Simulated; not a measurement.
# Sm2Cl6, PBE: a self-consistent calculation at fixed positions

Program: an electronic-structure code (development build), plane waves with its own PAW datasets. The cell is a known structure type with other elements put in, then strained and with its atoms displaced. It was generated, and needn't be a real material.

## Input

Lengths are in Å, energies in eV and positions fractional. Keys for the starting density, mixing and convergence are left out.

```yaml
crystal:
  lattice:
    - [3.725405, 6.437916, -0.021215]
    - [-3.748484, 6.45124, -0.019561]
    - [-0.000939, -0.01336, 4.250543]
  atoms:
    - { symbol: Sm, position: [0.338628, 0.359324, 0.276162] }
    - { symbol: Sm, position: [0.650672, 0.681139, 0.713591] }
    - { symbol: Cl, position: [0.388489, 0.906065, 0.229225] }
    - { symbol: Cl, position: [0.055689, 0.281947, 0.810998] }
    - { symbol: Cl, position: [0.702005, 0.36513, 0.233831] }
    - { symbol: Cl, position: [0.576013, 0.080887, 0.804479] }
    - { symbol: Cl, position: [0.905477, 0.692752, 0.22648] }
    - { symbol: Cl, position: [0.288504, 0.636042, 0.773912] }
kpoints:
  mp_grid: { grid: [3, 3, 4], shift: [0.0, 0.0, 0.0] }
magnetization:
  spin_polarized: false
scf:
  occupations: { method: methfessel_paxton, width: 0.2777 }
  lower_state_search: "off"
hamiltonian:
  pseudopotentials: { kind: paw }
  xc: pbe
basis:
  ecutwfc: 420
```

## Result

- Free energy: -22972.6974 eV per cell, -2871.5872 eV per atom (its zero depends on the PAW datasets)
- Energy extrapolated to zero smearing: -22972.5959 eV per cell
- Valence electrons: 74
- k-points at the start of the run: 19
- Spin: not polarised

Electrons near each atom are the smooth valence density's integral over a sphere (radii in Å: Sm 1.40, Cl 1.28). The spheres may overlap, only waves up to 11 Å⁻¹ are summed, and the values aren't ionic charges.

| Atom | Electrons |
|---|---|
| Sm 1 | 13.49 |
| Sm 2 | 13.51 |
| Cl 3 | 6.23 |
| Cl 4 | 6.16 |
| Cl 5 | 6.21 |
| Cl 6 | 6.25 |
| Cl 7 | 6.23 |
| Cl 8 | 6.23 |

Long-wave Fourier components of the smooth valence density, as its integral over the cell times exp(-iG·r), in electrons:

| h k l | d, Å | Re | Im |
|---|---|---|---|
| 0 1 0 | 6.476 | -15.1 | 1.95 |
| 1 0 0 | 6.455 | -17.4 | -0.38 |
| 1 1 0 | 6.444 | -13.1 | -1.20 |
| 0 0 1 | 4.250 | 1.83 | -0.72 |
| 1 -1 0 | 3.737 | 8.17 | 2.62 |
| 1 2 0 | 3.731 | 8.23 | -5.73 |
| 2 1 0 | 3.719 | 12.3 | -4.17 |
| 1 1 -1 | 3.558 | -12.1 | 1.66 |
| 0 1 -1 | 3.558 | 12.8 | -4.93 |
| 1 0 -1 | 3.556 | 10.9 | -0.26 |
| 0 1 1 | 3.549 | -7.97 | 0.88 |
| 1 0 1 | 3.544 | -6.50 | -0.86 |
| 1 1 1 | 3.538 | 12.5 | -1.20 |
| 0 2 0 | 3.238 | -11.6 | 1.33 |

This state isn't known to be the ground state.
